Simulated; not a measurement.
# Br2N2Hf2, PBE: a self-consistent calculation at fixed positions

Program: an electronic-structure code (development build), plane waves with its own PAW datasets. The cell is a slab in vacuum. It was generated, and needn't be a real material.

## Input

Lengths are in Å, energies in eV and positions fractional. Keys for the starting density, mixing and convergence are left out.

```yaml
crystal:
  lattice:
    - [4.181533, 0.0, 0.0]
    - [-0.009361, -9.567701, 0.0]
    - [0.0, 0.0, 20.77493994]
  atoms:
    - { symbol: Br, position: [0.259448, 0.2549, 0.51351679] }
    - { symbol: Br, position: [0.735337, 0.617151, 0.48722732] }
    - { symbol: "N", position: [0.259803, 0.935517, 0.45471395] }
    - { symbol: "N", position: [0.725521, 0.92934, 0.55029014] }
    - { symbol: Hf, position: [0.222009, 0.974131, 0.55509939] }
    - { symbol: Hf, position: [0.753645, 0.885245, 0.44490061] }
kpoints:
  mp_grid: { grid: [4, 2, 1], shift: [0.5, 0.5, 0.0] }
magnetization:
  spin_polarized: false
scf:
  occupations: { method: fermi_dirac }
hamiltonian:
  pseudopotentials: { kind: paw }
  xc: pbe
basis:
  ecutwfc: 420
efield:
  axis: 3
  dipole_correction: true
  amplitude: 0.272
```

## Result

- Free energy: -37781.3398 eV per cell, -6296.8900 eV per atom (its zero depends on the PAW datasets)
- Energy extrapolated to zero smearing: -37781.3395 eV per cell
- Valence electrons: 76
- k-points at the start of the run: 4
- Spin: not polarised

Electrons near each atom are the smooth valence density's integral over a sphere (radii in Å: Br 1.40, N 1.02, Hf 1.40). The spheres may overlap, only waves up to 11 Å⁻¹ are summed, and the values aren't ionic charges.

| Atom | Electrons |
|---|---|
| Br 1 | 5.99 |
| Br 2 | 6.01 |
| N 3 | 4.87 |
| N 4 | 4.84 |
| Hf 5 | 23.98 |
| Hf 6 | 23.93 |

Long-wave Fourier components of the smooth valence density, as the integral over the cell of the density times exp(-iG·r), in electrons:

| h k l | d, Å | Re | Im |
|---|---|---|---|
| 0 0 1 | 20.775 | -71.7 | 0.14 |
| 0 0 2 | 10.387 | 59.6 | -0.25 |
| 0 1 0 | 9.568 | 46.4 | 21.9 |
| 0 1 1 | 8.690 | -38.3 | -18.1 |
| 0 1 -1 | 8.690 | -48.0 | -22.8 |
| 0 1 2 | 7.037 | 25.3 | 11.9 |
| 0 1 -2 | 7.037 | 43.2 | 20.6 |
| 0 0 3 | 6.925 | -41.9 | 0.29 |
| 0 1 3 | 5.610 | -9.59 | -4.44 |
| 0 1 -3 | 5.610 | -33.0 | -15.8 |
| 0 0 4 | 5.194 | 21.8 | -0.25 |
| 0 2 0 | 4.784 | 24.3 | 30.0 |
| 0 2 1 | 4.662 | -18.4 | -22.5 |
| 0 2 -1 | 4.662 | -26.8 | -33.3 |

This state isn't known to be the ground state.
